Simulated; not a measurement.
# Ag2Ga2Se3, r2SCAN: a self-consistent calculation at fixed positions

Program: an electronic-structure code (development build), plane waves with its own PAW datasets. The cell is a crystal's, with a point defect. It was generated, and needn't be a real material.

## Input

Lengths are in Å, energies in eV and positions fractional. Keys for the starting density, mixing and convergence are left out.

```yaml
crystal:
  lattice:
    - [0.029029, 5.932888, -0.050714]
    - [5.971173, 0.029029, 0.016015]
    - [2.985557, 3.027013, -5.428281]
  atoms:
    - { symbol: Ag, position: [0.013682, 0.01724, 0.993362] }
    - { symbol: Ag, position: [0.738011, 0.242418, 0.51334] }
    - { symbol: Ga, position: [0.4983, 0.493549, 0.004708] }
    - { symbol: Ga, position: [0.243368, 0.748324, 0.505034] }
    - { symbol: Se, position: [0.383604, 0.426994, 0.738196] }
    - { symbol: Se, position: [0.594417, 0.11982, 0.25321] }
    - { symbol: Se, position: [0.162933, 0.624751, 0.249173] }
kpoints:
  mp_grid: { grid: [4, 4, 4], shift: [0.5, 0.5, 0.0] }
magnetization:
  spin_polarized: false
scf:
  occupations: { method: gaussian, width: 0.1865 }
  lower_state_search: "off"
hamiltonian:
  pseudopotentials: { kind: paw }
  xc: r2scan
total_charge: 1
basis:
  ecutwfc: 500
```

## Result

- Free energy: -39230.5339 eV per cell, -5604.3620 eV per atom (its zero depends on the PAW datasets)
- Energy extrapolated to zero smearing: -39230.5059 eV per cell
- Valence electrons: 111
- k-points at the start of the run: 32
- Spin: not polarised

Electrons near each atom are the smooth valence density's integral over a sphere (radii in Å: Ag 1.40, Ga 1.40, Se 1.40). The spheres may overlap, only waves up to 11 Å⁻¹ are summed, and the values aren't ionic charges.

| Atom | Electrons |
|---|---|
| Ag 1 | 17.94 |
| Ag 2 | 17.93 |
| Ga 3 | 11.93 |
| Ga 4 | 11.95 |
| Se 5 | 15.12 |
| Se 6 | 15.06 |
| Se 7 | 15.05 |

Long-wave Fourier components of the smooth valence density, as its integral over the cell times exp(-iG·r), in electrons:

| h k l | d, Å | Re | Im |
|---|---|---|---|
| 0 0 1 | 5.410 | -1.21 | -12.0 |
| 0 1 0 | 5.240 | -6.36 | -13.3 |
| 1 0 1 | 5.239 | 11.2 | -11.3 |
| 0 1 1 | 5.216 | 12.7 | -8.02 |
| 1 0 0 | 5.165 | -10.2 | -9.70 |
| 1 1 1 | 4.229 | 12.8 | 0.66 |
| 1 -1 0 | 4.188 | -12.9 | 3.77 |
| 1 1 2 | 3.345 | 42.9 | -36.4 |
| 1 -1 1 | 3.337 | 43.1 | 33.3 |
| 1 1 0 | 3.319 | 50.0 | 33.2 |
| 1 -1 -1 | 3.286 | 47.1 | -31.8 |
| 1 0 2 | 3.106 | 15.0 | 15.6 |
| 0 1 -1 | 3.095 | -2.18 | 11.9 |
| 0 1 2 | 3.080 | 12.0 | 2.54 |

This state isn't known to be the ground state.
